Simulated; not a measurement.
# Sn2Rb4Au7, r2SCAN: a self-consistent calculation at fixed positions

Program: an electronic-structure code (development build), plane waves with its own PAW datasets. The cell is strained, with displaced atoms. It was generated, and needn't be a real material.

## Input

Lengths are in Å, energies in eV and positions fractional. Keys for the starting density, mixing and convergence are left out.

```yaml
crystal:
  lattice:
    - [6.800853, -0.006229, -0.011614]
    - [-3.405821, 5.892773, 0.013497]
    - [-3.418783, 1.978995, 9.719511]
  atoms:
    - { symbol: Sn, position: [0.482289, 0.584515, 0.344927] }
    - { symbol: Sn, position: [0.576555, 0.511491, 0.625051] }
    - { symbol: Rb, position: [0.83133, 0.202006, 0.409271] }
    - { symbol: Rb, position: [0.177873, 0.831818, 0.533412] }
    - { symbol: Au, position: [0.99738, 0.028043, 0.986256] }
    - { symbol: Au, position: [0.794994, 0.195937, 0.784575] }
    - { symbol: Au, position: [0.792378, 0.800835, 0.772455] }
    - { symbol: Au, position: [0.229807, 0.22734, 0.753537] }
    - { symbol: Au, position: [0.224397, 0.782949, 0.221346] }
    - { symbol: Au, position: [0.790575, 0.766214, 0.214796] }
    - { symbol: Au, position: [0.243602, 0.190398, 0.248301] }
    - { symbol: Rb, position: [0.710241, 0.397545, 0.049572] }
    - { symbol: Rb, position: [0.315273, 0.670571, 0.936882] }
kpoints:
  mp_grid: { grid: [3, 3, 2], shift: [0.0, 0.5, 0.5] }
magnetization:
  spin_polarized: false
scf:
  occupations: { method: cold, width: 0.0446 }
  lower_state_search: "off"
hamiltonian:
  pseudopotentials: { kind: paw }
  xc: r2scan
basis:
  ecutwfc: 500
```

## Result

- Free energy: -117337.0311 eV per cell, -9025.9255 eV per atom (its zero depends on the PAW datasets)
- Energy extrapolated to zero smearing: -117337.0302 eV per cell
- Valence electrons: 197
- k-points at the start of the run: 9
- Spin: not polarised

Electrons near each atom are the smooth valence density's integral over a sphere (radii in Å: Sn 1.40, Rb 1.40, Au 1.40). The spheres may overlap, only waves up to 11 Å⁻¹ are summed, and the values aren't ionic charges.

| Atom | Electrons |
|---|---|
| Sn 1 | 12.55 |
| Sn 2 | 12.42 |
| Rb 3 | 7.45 |
| Rb 4 | 7.47 |
| Au 5 | 17.98 |
| Au 6 | 17.95 |
| Au 7 | 17.97 |
| Au 8 | 17.83 |
| Au 9 | 17.92 |
| Au 10 | 17.96 |
| Au 11 | 17.85 |
| Rb 12 | 7.48 |
| Rb 13 | 7.46 |

Long-wave Fourier components of the smooth valence density, as its integral over the cell times exp(-iG·r), in electrons:

| h k l | d, Å | Re | Im |
|---|---|---|---|
| 0 0 1 | 9.711 | 16.1 | -1.91 |
| 1 -1 -1 | 5.782 | 20.4 | -2.17 |
| 0 1 0 | 5.770 | 15.1 | 6.23 |
| 1 0 0 | 5.767 | 14.8 | 3.17 |
| 0 1 1 | 5.465 | 48.3 | 2.64 |
| 1 0 -1 | 5.460 | 50.8 | -1.13 |
| 1 -1 0 | 5.456 | 56.4 | 0.26 |
| 0 0 2 | 4.856 | -60.3 | 5.01 |
| 1 -1 -2 | 4.591 | -0.75 | 5.30 |
| 0 1 -1 | 4.574 | -8.20 | -3.73 |
| 1 0 1 | 4.574 | -4.11 | 9.28 |
| 0 1 2 | 4.148 | 6.11 | 6.48 |
| 1 0 -2 | 4.144 | 5.95 | -0.88 |
| 1 -1 1 | 4.135 | -8.57 | 7.76 |

This state isn't known to be the ground state.
